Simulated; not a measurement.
# Eu, a composed functional: a self-consistent calculation at fixed positions

Program: an electronic-structure code (development build), plane waves with its own PAW datasets. The system is an isolated atom, molecule or cluster in a periodic box.

## Input

Lengths are in Å, energies in eV and positions fractional. Keys for the starting density, mixing and convergence are left out.

```yaml
crystal:
  lattice:
    - [10.719435, 0.0, 0.0]
    - [0.0, 10.208828, 0.0]
    - [0.0, 0.0, 11.049682]
  atoms:
    - { symbol: Eu, position: [0.425072, 0.577618, 0.302477] }
kpoints:
  mp_grid: { grid: [1, 1, 1], shift: [0.0, 0.0, 0.0] }
magnetization:
  spin_polarized: false
scf:
  occupations: { method: fermi_dirac, width: 0.0515 }
  lower_state_search: "off"
hamiltonian:
  pseudopotentials: { kind: paw }
  xc: { exchange: { slater: 0.44, rpw86: 0.56 }, correlation: pbesol }
basis:
  ecutwfc: 420
```

## Result

- Free energy: -8683.4380 eV per cell, -8683.4380 eV per atom (its zero depends on the PAW datasets)
- Energy extrapolated to zero smearing: -8683.1882 eV per cell
- Valence electrons: 17
- k-points at the start of the run: 1
- Spin: not polarised

Electrons near each atom are the smooth valence density's integral over a sphere (radii in Å: Eu 1.40). The spheres may overlap, only waves up to 11 Å⁻¹ are summed, and the values aren't ionic charges.

| Atom | Electrons |
|---|---|
| Eu 1 | 14.65 |

Long-wave Fourier components of the smooth valence density, as its integral over the cell times exp(-iG·r), in electrons:

| h k l | d, Å | Re | Im |
|---|---|---|---|
| 0 0 1 | 11.050 | -5.18 | -15.1 |
| 1 0 0 | 10.719 | -14.2 | -7.22 |
| 0 1 0 | 10.209 | -14.0 | 7.42 |
| 1 0 1 | 7.694 | -2.12 | 14.9 |
| 1 0 -1 | 7.694 | 10.8 | -10.5 |
| 0 1 1 | 7.498 | 10.9 | 10.2 |
| 0 1 -1 | 7.498 | -2.36 | -14.8 |
| 1 1 0 | 7.393 | 14.9 | -0.25 |
| 1 -1 0 | 7.393 | 8.58 | 12.2 |
| 1 1 1 | 6.144 | -4.83 | -13.4 |
| 1 1 -1 | 6.144 | -4.38 | 13.5 |
| 1 -1 1 | 6.144 | 8.36 | -11.5 |
| 1 -1 -1 | 6.144 | -13.7 | 3.96 |
| 0 0 2 | 5.525 | -10.9 | 8.41 |

This state isn't known to be the ground state.
